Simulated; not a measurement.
# KAs4O6BrTeIBi, a composed functional: a self-consistent calculation at fixed positions

Program: an electronic-structure code (development build), plane waves with its own PAW datasets. The cell is a stack of two films. It was generated, and needn't be a real material.

## Input

Lengths are in Å, energies in eV and positions fractional. Keys for the starting density, mixing and convergence are left out.

```yaml
crystal:
  lattice:
    - [5.015604, 0.064596, 0.048799]
    - [-2.288118, 16.656824, -0.033813]
    - [0.047556, -0.002698, 4.791568]
  atoms:
    - { symbol: K, position: [0.77595, 0.17608, 0.16801] }
    - { symbol: As, position: [0.492009, 0.528882, 0.131156] }
    - { symbol: As, position: [0.992715, 0.542966, 0.524399] }
    - { symbol: As, position: [0.448665, 0.341067, 0.372246] }
    - { symbol: As, position: [0.137273, 0.825497, 0.20124] }
    - { symbol: O, position: [0.766638, 0.598492, 0.280242] }
    - { symbol: O, position: [0.268701, 0.587095, 0.23418] }
    - { symbol: O, position: [0.29942, 0.099503, 0.265143] }
    - { symbol: O, position: [0.379374, 0.264414, 0.073211] }
    - { symbol: O, position: [0.366977, 0.769738, 0.019289] }
    - { symbol: O, position: [0.859036, 0.776079, 0.031702] }
    - { symbol: Br, position: [0.70813, 0.947436, 0.405299] }
    - { symbol: Te, position: [0.812323, 0.422885, 0.592866] }
    - { symbol: I, position: [0.652309, 0.036844, 0.875339] }
    - { symbol: Bi, position: [0.199698, 0.201671, 0.734887] }
kpoints:
  mp_grid: { grid: [4, 1, 4], shift: [0.0, 0.5, 0.5] }
magnetization:
  spin_polarized: false
scf:
  occupations: { method: methfessel_paxton, width: 0.0279 }
  lower_state_search: "off"
hamiltonian:
  pseudopotentials: { kind: paw }
  xc: { exchange: r2scan, correlation: pbe }
basis:
  ecutwfc: 500
```

## Result

- Free energy: -54115.4755 eV per cell, -3607.6984 eV per atom (its zero depends on the PAW datasets)
- Energy extrapolated to zero smearing: -54115.4756 eV per cell
- Valence electrons: 160
- k-points at the start of the run: 8
- Spin: not polarised

Electrons near each atom are the smooth valence density's integral over a sphere (radii in Å: K 1.40, As 1.40, O 0.95, Br 1.40, Te 1.40, I 1.40, Bi 1.40). The spheres may overlap, only waves up to 11 Å⁻¹ are summed, and the values aren't ionic charges.

| Atom | Electrons |
|---|---|
| K 1 | 7.98 |
| As 2 | 14.95 |
| As 3 | 14.47 |
| As 4 | 14.15 |
| As 5 | 14.65 |
| O 6 | 5.64 |
| O 7 | 5.79 |
| O 8 | 5.36 |
| O 9 | 5.68 |
| O 10 | 5.49 |
| O 11 | 5.53 |
| Br 12 | 5.97 |
| Te 13 | 14.52 |
| I 14 | 14.96 |
| Bi 15 | 12.66 |

Long-wave Fourier components of the smooth valence density, as its integral over the cell times exp(-iG·r), in electrons:

| h k l | d, Å | Re | Im |
|---|---|---|---|
| 0 1 0 | 16.685 | -16.7 | -14.3 |
| 0 2 0 | 8.342 | 11.8 | -5.18 |
| 0 3 0 | 5.562 | -26.8 | 3.43 |
| 1 0 0 | 4.977 | -9.52 | 1.40 |
| 1 -1 0 | 4.939 | -1.91 | -18.7 |
| 0 0 1 | 4.791 | 2.95 | -29.2 |
| 1 1 0 | 4.616 | -2.02 | 16.5 |
| 0 1 -1 | 4.607 | 9.20 | 1.91 |
| 0 1 1 | 4.603 | 43.5 | 25.7 |
| 1 -2 0 | 4.527 | -4.39 | 33.5 |
| 0 4 0 | 4.171 | 11.3 | -35.0 |
| 0 2 -1 | 4.157 | -20.1 | -19.4 |
| 0 2 1 | 4.152 | -14.6 | -7.02 |
| 1 2 0 | 4.060 | -5.85 | 28.9 |

This state isn't known to be the ground state.
